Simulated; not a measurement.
# V2Cl2O2, r2SCANh: a self-consistent calculation at fixed positions

Program: an electronic-structure code (development build), plane waves with its own PAW datasets. The cell matches entry 2106692 of the Crystallography Open Database, at 0.991 times its volume per atom.

## Input

Lengths are in Å, energies in eV and positions fractional. Keys for the starting density, mixing and convergence are left out.

```yaml
crystal:
  lattice:
    - [3.76818128, 0.0, 0.0]
    - [0.0, 3.28968207, 0.0]
    - [0.0, 0.0, 7.88526823]
  atoms:
    - { symbol: V, position: [0.0, 0.5, 0.1148], spin: 2.0 }
    - { symbol: V, position: [0.5, 0.0, 0.8852], spin: 2.0 }
    - { symbol: Cl, position: [0.0, 0.0, 0.3279] }
    - { symbol: Cl, position: [0.5, 0.5, 0.6721] }
    - { symbol: O, position: [0.0, 0.0, 0.9542] }
    - { symbol: O, position: [0.5, 0.5, 0.0458] }
kpoints:
  mp_grid: { grid: [3, 3, 1], shift: [0, 0, 0] }
magnetization:
  spin_polarized: true
scf:
  occupations: { method: gaussian, width: 0.0258 }
hamiltonian:
  pseudopotentials: { kind: paw }
  xc: r2scanh
basis:
  ecutwfc: 500
```

## Result

The hybrid ran on the mesh above. Its free energy and density were then corrected to a 5×6×3 mesh, by adding the change that an r2SCAN run showed between the two meshes.

- Free energy: -9145.0213 eV per cell, -1524.1702 eV per atom (its zero depends on the PAW datasets)
- Valence electrons: 52
- k-points at the start of the run: 4
- Spin: collinear
- Total spin moment of the cell: about 4.0 μB

Electrons near each atom are the smooth valence density's integral over a sphere (radii in Å: V 1.40, Cl 1.28, O 0.95). The spheres may overlap, only waves up to 11 Å⁻¹ are summed, and the values aren't ionic charges. The spin moments are the program's own, from other spheres that don't overlap.

| Atom | Electrons | Spin moment, μB |
|---|---|---|
| V 1 | 12.58 | 1.53 |
| V 2 | 12.58 | 1.53 |
| Cl 3 | 6.31 | 0.00 |
| Cl 4 | 6.31 | 0.00 |
| O 5 | 5.83 | 0.02 |
| O 6 | 5.83 | 0.02 |

Long-wave Fourier components of the smooth valence density, as its integral over the cell times exp(-iG·r), in electrons:

| h k l | d, Å | Re | Im |
|---|---|---|---|
| 0 0 1 | 7.885 | 23.0 | 0.00 |
| 0 0 2 | 3.943 | 5.81 | 0.00 |
| 1 0 1 | 3.400 | 0.00 | -16.3 |
| 1 0 -1 | 3.400 | 0.00 | 16.3 |
| 0 1 1 | 3.036 | 0.00 | 7.08 |
| 0 1 -1 | 3.036 | 0.00 | -7.08 |
| 1 0 2 | 2.724 | 0.00 | -5.78 |
| 1 0 -2 | 2.724 | 0.00 | 5.78 |
| 0 0 3 | 2.628 | 2.61 | 0.00 |
| 0 1 2 | 2.526 | 0.00 | 22.9 |
| 0 1 -2 | 2.526 | 0.00 | -22.9 |
| 1 1 0 | 2.478 | -1.35 | 0.00 |
| 1 -1 0 | 2.478 | -1.35 | 0.00 |
| 1 1 1 | 2.364 | -5.13 | 0.00 |

This state isn't known to be the ground state. A hybrid can settle in a wrong state on a partly filled d or f shell, so these values are doubtful.
